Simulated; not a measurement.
# Sn8Ho4, PBE: a self-consistent calculation at fixed positions

Program: an electronic-structure code (development build), plane waves with its own PAW datasets. The cell is a known structure type with other elements put in, then strained and with its atoms displaced. It was generated, and needn't be a real material.

## Input

Lengths are in Å, energies in eV and positions fractional. Keys for the starting density, mixing and convergence are left out.

```yaml
crystal:
  lattice:
    - [7.652603, 0.003393, -0.011729]
    - [0.001981, 4.629521, 0.039865]
    - [-0.013568, 0.078969, 8.936635]
  atoms:
    - { symbol: Sn, position: [0.129728, 0.263852, 0.065086] }
    - { symbol: Sn, position: [0.36061, 0.752419, 0.568006] }
    - { symbol: Sn, position: [0.642965, 0.247766, 0.416875] }
    - { symbol: Sn, position: [0.878586, 0.75309, 0.922842] }
    - { symbol: Sn, position: [0.26772, 0.253654, 0.374505] }
    - { symbol: Sn, position: [0.24318, 0.756375, 0.87856] }
    - { symbol: Sn, position: [0.771358, 0.240734, 0.120054] }
    - { symbol: Sn, position: [0.740436, 0.739272, 0.621791] }
    - { symbol: Ho, position: [0.042671, 0.263106, 0.686324] }
    - { symbol: Ho, position: [0.464442, 0.755065, 0.176513] }
    - { symbol: Ho, position: [0.517953, 0.24126, 0.810711] }
    - { symbol: Ho, position: [0.97382, 0.746965, 0.313869] }
kpoints:
  mp_grid: { grid: [3, 4, 2], shift: [0.0, 0.0, 0.5] }
magnetization:
  spin_polarized: false
scf:
  occupations: { method: fermi_dirac }
  lower_state_search: "off"
hamiltonian:
  pseudopotentials: { kind: paw }
  xc: pbe
basis:
  ecutwfc: 420
```

## Result

- Free energy: -93465.9115 eV per cell, -7788.8260 eV per atom (its zero depends on the PAW datasets)
- Energy extrapolated to zero smearing: -93464.4943 eV per cell
- Valence electrons: 196
- k-points at the start of the run: 12
- Spin: not polarised

Electrons near each atom are the smooth valence density's integral over a sphere (radii in Å: Sn 1.40, Ho 1.40). The spheres may overlap, only waves up to 11 Å⁻¹ are summed, and the values aren't ionic charges.

| Atom | Electrons |
|---|---|
| Sn 1 | 12.34 |
| Sn 2 | 12.30 |
| Sn 3 | 12.30 |
| Sn 4 | 12.32 |
| Sn 5 | 12.38 |
| Sn 6 | 12.44 |
| Sn 7 | 12.39 |
| Sn 8 | 12.34 |
| Ho 9 | 18.94 |
| Ho 10 | 18.93 |
| Ho 11 | 18.93 |
| Ho 12 | 18.93 |

Long-wave Fourier components of the smooth valence density, as its integral over the cell times exp(-iG·r), in electrons:

| h k l | d, Å | Re | Im |
|---|---|---|---|
| 0 0 1 | 8.936 | 1.40 | 0.32 |
| 1 0 0 | 7.653 | 1.57 | -4.40 |
| 1 0 -1 | 5.821 | 0.18 | -0.72 |
| 1 0 1 | 5.804 | 5.21 | -1.24 |
| 0 1 0 | 4.629 | -0.58 | 0.11 |
| 0 0 2 | 4.468 | -18.5 | 0.45 |
| 0 1 1 | 4.140 | 14.5 | -0.38 |
| 0 1 -1 | 4.081 | -11.0 | 0.78 |
| 1 1 0 | 3.962 | -3.59 | 1.27 |
| 1 -1 0 | 3.959 | -3.23 | 0.28 |
| 1 0 -2 | 3.864 | -6.45 | -0.28 |
| 1 0 2 | 3.853 | 7.84 | 1.13 |
| 2 0 0 | 3.826 | 14.9 | 3.18 |
| 1 -1 -1 | 3.642 | -8.19 | -0.07 |

This state isn't known to be the ground state.
